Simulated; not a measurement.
# W2Mn6, r2SCAN: a self-consistent calculation at fixed positions

Program: an electronic-structure code (development build), plane waves with its own PAW datasets. The cell is a known structure type with other elements put in, then strained and with its atoms displaced. It was generated, and needn't be a real material.

## Input

Lengths are in Å, energies in eV and positions fractional. Keys for the starting density, mixing and convergence are left out.

```yaml
crystal:
  lattice:
    - [5.432944, -0.018953, 0.062513]
    - [-2.732885, 4.782465, -0.002406]
    - [0.049868, 0.026575, 4.357361]
  atoms:
    - { symbol: W, position: [0.338307, 0.671104, 0.268604] }
    - { symbol: W, position: [0.681522, 0.347352, 0.766092] }
    - { symbol: Mn, position: [0.828738, 0.671432, 0.25109] }
    - { symbol: Mn, position: [0.174024, 0.821543, 0.751043] }
    - { symbol: Mn, position: [0.328186, 0.159456, 0.23867] }
    - { symbol: Mn, position: [0.169211, 0.315928, 0.753832] }
    - { symbol: Mn, position: [0.779917, 0.156706, 0.241382] }
    - { symbol: Mn, position: [0.653629, 0.803103, 0.75785] }
kpoints:
  mp_grid: { grid: [4, 4, 4], shift: [0.0, 0.5, 0.0] }
magnetization:
  spin_polarized: false
scf:
  occupations: { method: gaussian, width: 0.0543 }
  lower_state_search: "off"
hamiltonian:
  pseudopotentials: { kind: paw }
  xc: r2scan
basis:
  ecutwfc: 500
```

## Result

- Free energy: -44211.2866 eV per cell, -5526.4108 eV per atom (its zero depends on the PAW datasets)
- Energy extrapolated to zero smearing: -44211.2725 eV per cell
- Valence electrons: 118
- k-points at the start of the run: 32
- Spin: not polarised

Electrons near each atom are the smooth valence density's integral over a sphere (radii in Å: W 1.40, Mn 1.40). The spheres may overlap, only waves up to 11 Å⁻¹ are summed, and the values aren't ionic charges.

| Atom | Electrons |
|---|---|
| W 1 | 12.44 |
| W 2 | 12.46 |
| Mn 3 | 14.71 |
| Mn 4 | 14.71 |
| Mn 5 | 14.70 |
| Mn 6 | 14.60 |
| Mn 7 | 14.76 |
| Mn 8 | 14.73 |

Long-wave Fourier components of the smooth valence density, as its integral over the cell times exp(-iG·r), in electrons:

| h k l | d, Å | Re | Im |
|---|---|---|---|
| 0 1 0 | 4.773 | 1.34 | 2.41 |
| 1 -1 0 | 4.736 | 1.13 | -2.58 |
| 1 0 0 | 4.707 | -2.76 | 1.15 |
| 0 0 1 | 4.356 | 2.33 | 0.05 |
| 1 0 1 | 3.239 | 6.80 | 4.46 |
| 0 1 1 | 3.237 | -4.51 | -6.03 |
| 1 -1 1 | 3.229 | -5.67 | 1.76 |
| 0 1 -1 | 3.198 | 6.26 | 1.25 |
| 1 -1 -1 | 3.184 | 6.51 | -3.99 |
| 1 0 -1 | 3.156 | -7.44 | -1.40 |
| 1 -2 0 | 2.754 | -6.29 | -1.47 |
| 1 1 0 | 2.737 | -6.99 | -1.84 |
| 2 -1 0 | 2.716 | -4.85 | -5.32 |
| 0 2 0 | 2.386 | -35.0 | -4.07 |

This state isn't known to be the ground state.
